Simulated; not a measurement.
# HoC2H6, a composed functional: a self-consistent calculation at fixed positions

Program: an electronic-structure code (development build), plane waves with its own PAW datasets. The system is an isolated atom, molecule or cluster in a periodic box.

## Input

Lengths are in Å, energies in eV and positions fractional. Keys for the starting density, mixing and convergence are left out.

```yaml
crystal:
  lattice:
    - [16.300245, 0.0, 0.0]
    - [0.0, 16.300245, 0.0]
    - [0.0, 0.0, 16.300245]
  atoms:
    - { symbol: Ho, position: [0.5, 0.5, 0.5] }
    - { symbol: C, position: [0.626475818, 0.5, 0.587740135] }
    - { symbol: H, position: [0.608626408, 0.5, 0.652184039] }
    - { symbol: H, position: [0.662597561, 0.445332878, 0.574385598] }
    - { symbol: H, position: [0.662597561, 0.554667122, 0.574385598] }
    - { symbol: C, position: [0.373524182, 0.5, 0.587740135] }
    - { symbol: H, position: [0.391373592, 0.5, 0.652184039] }
    - { symbol: H, position: [0.337402439, 0.554667122, 0.574385598] }
    - { symbol: H, position: [0.337402439, 0.445332878, 0.574385598] }
kpoints:
  mp_grid: { grid: [1, 1, 1], shift: [0.0, 0.0, 0.0] }
magnetization:
  spin_polarized: false
scf:
  occupations: { method: fermi_dirac }
  lower_state_search: "off"
hamiltonian:
  pseudopotentials: { kind: paw }
  xc: { exchange: { slater: 0.3, rpbe: 0.7 }, correlation: lyp }
basis:
  ecutwfc: 420
```

## Result

- Free energy: -11816.0517 eV per cell, -1312.8946 eV per atom (its zero depends on the PAW datasets)
- Energy extrapolated to zero smearing: -11815.6826 eV per cell
- Valence electrons: 35
- k-points at the start of the run: 1
- Spin: not polarised

Electrons near each atom are the smooth valence density's integral over a sphere (radii in Å: Ho 1.40, C 1.06, H 0.66). The spheres may overlap, only waves up to 11 Å⁻¹ are summed, and the values aren't ionic charges.

| Atom | Electrons |
|---|---|
| Ho 1 | 18.92 |
| C 2 | 4.35 |
| H 3 | 0.86 |
| H 4 | 0.87 |
| H 5 | 0.87 |
| C 6 | 4.35 |
| H 7 | 0.86 |
| H 8 | 0.87 |
| H 9 | 0.87 |

Long-wave Fourier components of the smooth valence density, as its integral over the cell times exp(-iG·r), in electrons:

| h k l | d, Å | Re | Im |
|---|---|---|---|
| 0 0 1 | 16.300 | -31.9 | 7.82 |
| 0 1 0 | 16.300 | -34.2 | 0.00 |
| 1 0 0 | 16.300 | -29.5 | 0.00 |
| 0 1 1 | 11.526 | 31.2 | -7.58 |
| 0 1 -1 | 11.526 | 31.2 | 7.58 |
| 1 0 1 | 11.526 | 27.3 | -5.18 |
| 1 0 -1 | 11.526 | 27.3 | 5.18 |
| 1 1 0 | 11.526 | 28.9 | 0.00 |
| 1 -1 0 | 11.526 | 28.9 | 0.00 |
| 1 1 1 | 9.411 | -26.8 | 5.04 |
| 1 1 -1 | 9.411 | -26.8 | -5.04 |
| 1 -1 1 | 9.411 | -26.8 | 5.04 |
| 1 -1 -1 | 9.411 | -26.8 | -5.04 |
| 0 0 2 | 8.150 | 24.3 | -11.9 |

This state isn't known to be the ground state.
